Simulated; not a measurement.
# Ge2Er2Ti2, PBEsol: a self-consistent calculation at fixed positions

Program: an electronic-structure code (development build), plane waves with its own PAW datasets. The cell is a known structure type with other elements put in, at an estimated volume. It was generated, and needn't be a real material.

## Input

Lengths are in Å, energies in eV and positions fractional. Keys for the starting density, mixing and convergence are left out.

```yaml
crystal:
  lattice:
    - [4.05497776, 0.0, 0.0]
    - [0.0, 4.05497776, 0.0]
    - [0.0, 0.0, 7.63224512]
  atoms:
    - { symbol: Ge, position: [0.25, 0.25, 0.253] }
    - { symbol: Ge, position: [0.75, 0.75, 0.747] }
    - { symbol: Er, position: [0.25, 0.25, 0.658] }
    - { symbol: Er, position: [0.75, 0.75, 0.342] }
    - { symbol: Ti, position: [0.75, 0.25, 0.0] }
    - { symbol: Ti, position: [0.25, 0.75, 0.0] }
kpoints:
  mp_grid: { grid: [5, 5, 3], shift: [0.5, 0.5, 0.0] }
magnetization:
  spin_polarized: false
scf:
  occupations: { method: fermi_dirac }
  lower_state_search: "off"
hamiltonian:
  pseudopotentials: { kind: paw }
  xc: pbesol
basis:
  ecutwfc: 420
```

## Result

- Free energy: -37403.7129 eV per cell, -6233.9521 eV per atom (its zero depends on the PAW datasets)
- Energy extrapolated to zero smearing: -37403.1021 eV per cell
- Valence electrons: 96
- k-points at the start of the run: 12
- Spin: not polarised

Electrons near each atom are the smooth valence density's integral over a sphere (radii in Å: Ge 1.40, Er 1.40, Ti 1.40). The spheres may overlap, only waves up to 11 Å⁻¹ are summed, and the values aren't ionic charges.

| Atom | Electrons |
|---|---|
| Ge 1 | 13.11 |
| Ge 2 | 13.11 |
| Er 3 | 20.00 |
| Er 4 | 20.00 |
| Ti 5 | 10.83 |
| Ti 6 | 10.83 |

Long-wave Fourier components of the smooth valence density, as its integral over the cell times exp(-iG·r), in electrons:

| h k l | d, Å | Re | Im |
|---|---|---|---|
| 0 0 1 | 7.632 | -0.72 | 0.00 |
| 0 0 2 | 3.816 | -18.3 | 0.00 |
| 0 1 1 | 3.581 | 5.67 | 0.00 |
| 0 1 -1 | 3.581 | -5.67 | 0.00 |
| 1 0 1 | 3.581 | 5.67 | 0.00 |
| 1 0 -1 | 3.581 | -5.67 | 0.00 |
| 1 1 0 | 2.867 | -33.2 | 0.00 |
| 1 -1 0 | 2.867 | 33.2 | 0.00 |
| 0 1 2 | 2.779 | -24.5 | 0.00 |
| 0 1 -2 | 2.779 | 24.5 | 0.00 |
| 1 0 2 | 2.779 | -24.5 | 0.00 |
| 1 0 -2 | 2.779 | 24.5 | 0.00 |
| 1 1 1 | 2.684 | 28.2 | 0.00 |
| 1 1 -1 | 2.684 | 28.2 | 0.00 |

This state isn't known to be the ground state.
